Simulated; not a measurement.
# ReCl3OH2, PBE: a self-consistent calculation at fixed positions

Program: an electronic-structure code (development build), plane waves with its own PAW datasets. The system is an isolated atom, molecule or cluster in a periodic box.

## Input

Lengths are in Å, energies in eV and positions fractional. Keys for the starting density, mixing and convergence are left out.

```yaml
crystal:
  lattice:
    - [12.329941, 0.0, 0.0]
    - [0.0, 12.329941, 0.0]
    - [0.0, 0.0, 12.329941]
  atoms:
    - { symbol: Re, position: [0.5, 0.5, 0.5] }
    - { symbol: Cl, position: [0.620877281, 0.620877281, 0.620877281] }
    - { symbol: Cl, position: [0.620877281, 0.379122719, 0.379122719] }
    - { symbol: Cl, position: [0.379122719, 0.620877281, 0.379122719] }
    - { symbol: O, position: [0.406397451, 0.406397451, 0.593602549] }
    - { symbol: H, position: [0.404838872, 0.404838872, 0.67224195] }
    - { symbol: H, position: [0.353451657, 0.353451657, 0.569467521] }
kpoints:
  mp_grid: { grid: [1, 1, 1], shift: [0.0, 0.0, 0.0] }
magnetization:
  spin_polarized: false
scf:
  occupations: { method: fermi_dirac }
  lower_state_search: "off"
hamiltonian:
  pseudopotentials: { kind: paw }
  xc: pbe
basis:
  ecutwfc: 420
```

## Result

- Free energy: -14702.9514 eV per cell, -2100.4216 eV per atom (its zero depends on the PAW datasets)
- Energy extrapolated to zero smearing: -14702.8690 eV per cell
- Valence electrons: 44
- k-points at the start of the run: 1
- Spin: not polarised

Electrons near each atom are the smooth valence density's integral over a sphere (radii in Å: Re 1.40, Cl 1.28, O 0.95, H 0.66). The spheres may overlap, only waves up to 11 Å⁻¹ are summed, and the values aren't ionic charges.

| Atom | Electrons |
|---|---|
| Re 1 | 13.20 |
| Cl 2 | 6.08 |
| Cl 3 | 6.07 |
| Cl 4 | 6.07 |
| O 5 | 6.04 |
| H 6 | 1.02 |
| H 7 | 1.02 |

Long-wave Fourier components of the smooth valence density, as its integral over the cell times exp(-iG·r), in electrons:

| h k l | d, Å | Re | Im |
|---|---|---|---|
| 0 0 1 | 12.330 | -35.2 | -0.46 |
| 0 1 0 | 12.330 | -35.2 | 0.46 |
| 1 0 0 | 12.330 | -35.2 | 0.46 |
| 0 1 1 | 8.719 | 28.0 | -0.01 |
| 0 1 -1 | 8.719 | 29.5 | 0.25 |
| 1 0 1 | 8.719 | 28.0 | -0.01 |
| 1 0 -1 | 8.719 | 29.5 | 0.25 |
| 1 1 0 | 8.719 | 29.5 | 0.19 |
| 1 -1 0 | 8.719 | 28.1 | 0.00 |
| 1 1 1 | 7.119 | -23.7 | -7.83 |
| 1 1 -1 | 7.119 | -24.9 | 6.21 |
| 1 -1 1 | 7.119 | -23.8 | 7.94 |
| 1 -1 -1 | 7.119 | -23.8 | -7.94 |
| 0 0 2 | 6.165 | 15.8 | -0.34 |

This state isn't known to be the ground state.
